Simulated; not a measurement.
# RuV, PBE: a self-consistent calculation at fixed positions

Program: an electronic-structure code (development build), plane waves with its own PAW datasets. The cell matches entry 1527761 of the Crystallography Open Database, at 0.981 times its volume per atom.

## Input

Lengths are in Å, energies in eV and positions fractional. Keys for the starting density, mixing and convergence are left out.

```yaml
crystal:
  lattice:
    - [2.971142, 0.0, 0.0]
    - [0.0, 2.971142, 0.0]
    - [0.0, 0.0, 2.971142]
  atoms:
    - { symbol: Ru, position: [0.0, 0.0, 0.0] }
    - { symbol: V, position: [0.5, 0.5, 0.5] }
kpoints:
  mp_grid: { grid: [6, 6, 6], shift: [0.0, 0.0, 0.0] }
magnetization:
  spin_polarized: false
scf:
  occupations: { method: fermi_dirac }
  lower_state_search: "off"
hamiltonian:
  pseudopotentials: { kind: paw }
  xc: pbe
basis:
  ecutwfc: 420
```

## Result

- Free energy: -8791.5782 eV per cell, -4395.7891 eV per atom (its zero depends on the PAW datasets)
- Energy extrapolated to zero smearing: -8791.5320 eV per cell
- Valence electrons: 29
- k-points at the start of the run: 20
- Spin: not polarised

Electrons near each atom are the smooth valence density's integral over a sphere (radii in Å: Ru 1.40, V 1.40). The spheres may overlap, only waves up to 11 Å⁻¹ are summed, and the values aren't ionic charges.

| Atom | Electrons |
|---|---|
| Ru 1 | 15.46 |
| V 2 | 12.67 |

Long-wave Fourier components of the smooth valence density, as its integral over the cell times exp(-iG·r), in electrons:

| h k l | d, Å | Re | Im |
|---|---|---|---|
| 0 0 1 | 2.971 | 1.28 | 0.00 |
| 0 1 0 | 2.971 | 1.28 | 0.00 |
| 1 0 0 | 2.971 | 1.28 | 0.00 |
| 0 1 1 | 2.101 | 12.2 | 0.00 |
| 0 1 -1 | 2.101 | 12.2 | 0.00 |
| 1 0 1 | 2.101 | 12.2 | 0.00 |
| 1 0 -1 | 2.101 | 12.2 | 0.00 |
| 1 1 0 | 2.101 | 12.2 | 0.00 |
| 1 -1 0 | 2.101 | 12.2 | 0.00 |
| 1 1 1 | 1.715 | -0.35 | 0.00 |
| 1 1 -1 | 1.715 | -0.35 | 0.00 |
| 1 -1 1 | 1.715 | -0.35 | 0.00 |
| 1 -1 -1 | 1.715 | -0.35 | 0.00 |
| 0 0 2 | 1.486 | 6.61 | 0.00 |

This state isn't known to be the ground state.
